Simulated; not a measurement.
# O6TaYBa2, PBE: a self-consistent calculation at fixed positions

Program: an electronic-structure code (development build), plane waves with its own PAW datasets. The cell is strained, with displaced atoms. It was generated, and needn't be a real material.

## Input

Lengths are in Å, energies in eV and positions fractional. Keys for the starting density, mixing and convergence are left out.

```yaml
crystal:
  lattice:
    - [-0.112416, 5.728296, 0.033711]
    - [5.732976, -0.112416, -0.106734]
    - [2.885976, 2.784032, -4.080639]
  atoms:
    - { symbol: O, position: [0.268535, 0.241992, 0.004167] }
    - { symbol: O, position: [0.244567, 0.725593, 0.999155] }
    - { symbol: O, position: [0.723369, 0.755461, 0.003329] }
    - { symbol: O, position: [0.76024, 0.275442, 0.999084] }
    - { symbol: Ta, position: [0.497152, 0.497418, 0.999743] }
    - { symbol: O, position: [0.283464, 0.278844, 0.448456] }
    - { symbol: O, position: [0.723845, 0.738282, 0.534287] }
    - { symbol: "Y", position: [0.995826, 0.001516, 0.989986] }
    - { symbol: Ba, position: [0.751835, 0.237542, 0.499841] }
    - { symbol: Ba, position: [0.262733, 0.745315, 0.501694] }
kpoints:
  mp_grid: { grid: [4, 4, 5], shift: [0.5, 0.5, 0.0] }
magnetization:
  spin_polarized: false
scf:
  occupations: { method: fermi_dirac }
  lower_state_search: "off"
hamiltonian:
  pseudopotentials: { kind: paw }
  xc: pbe
basis:
  ecutwfc: 420
```

## Result

- Free energy: -29099.3011 eV per cell, -2909.9301 eV per atom (its zero depends on the PAW datasets)
- Energy extrapolated to zero smearing: -29099.3011 eV per cell
- Valence electrons: 80
- k-points at the start of the run: 40
- Spin: not polarised

Electrons near each atom are the smooth valence density's integral over a sphere (radii in Å: O 0.95, Ta 1.40, Y 1.40, Ba 1.40). The spheres may overlap, only waves up to 11 Å⁻¹ are summed, and the values aren't ionic charges.

| Atom | Electrons |
|---|---|
| O 1 | 5.84 |
| O 2 | 5.79 |
| O 3 | 5.86 |
| O 4 | 5.79 |
| Ta 5 | 12.67 |
| O 6 | 5.88 |
| O 7 | 5.83 |
| Y 8 | 9.64 |
| Ba 9 | 7.45 |
| Ba 10 | 7.45 |

Long-wave Fourier components of the smooth valence density, as the integral over the cell of the density times exp(-iG·r), in electrons:

| h k l | d, Å | Re | Im |
|---|---|---|---|
| 0 1 1 | 4.757 | -4.79 | 0.20 |
| 1 0 0 | 4.696 | -5.02 | 0.07 |
| 1 0 1 | 4.648 | -3.01 | 0.42 |
| 0 1 0 | 4.593 | -3.85 | -0.10 |
| 1 -1 0 | 4.130 | 15.3 | 2.00 |
| 0 0 1 | 4.042 | 15.8 | -0.23 |
| 1 1 1 | 3.972 | 15.1 | 0.35 |
| 1 -1 -1 | 2.940 | 9.52 | -0.05 |
| 0 2 1 | 2.863 | 9.04 | 0.68 |
| 2 0 1 | 2.862 | 8.91 | 0.28 |
| 1 1 2 | 2.859 | 8.62 | 0.73 |
| 1 -1 1 | 2.840 | 8.56 | -0.85 |
| 1 1 0 | 2.808 | 8.55 | 0.53 |
| 1 -2 -1 | 2.505 | 1.43 | -0.04 |

This state isn't known to be the ground state.
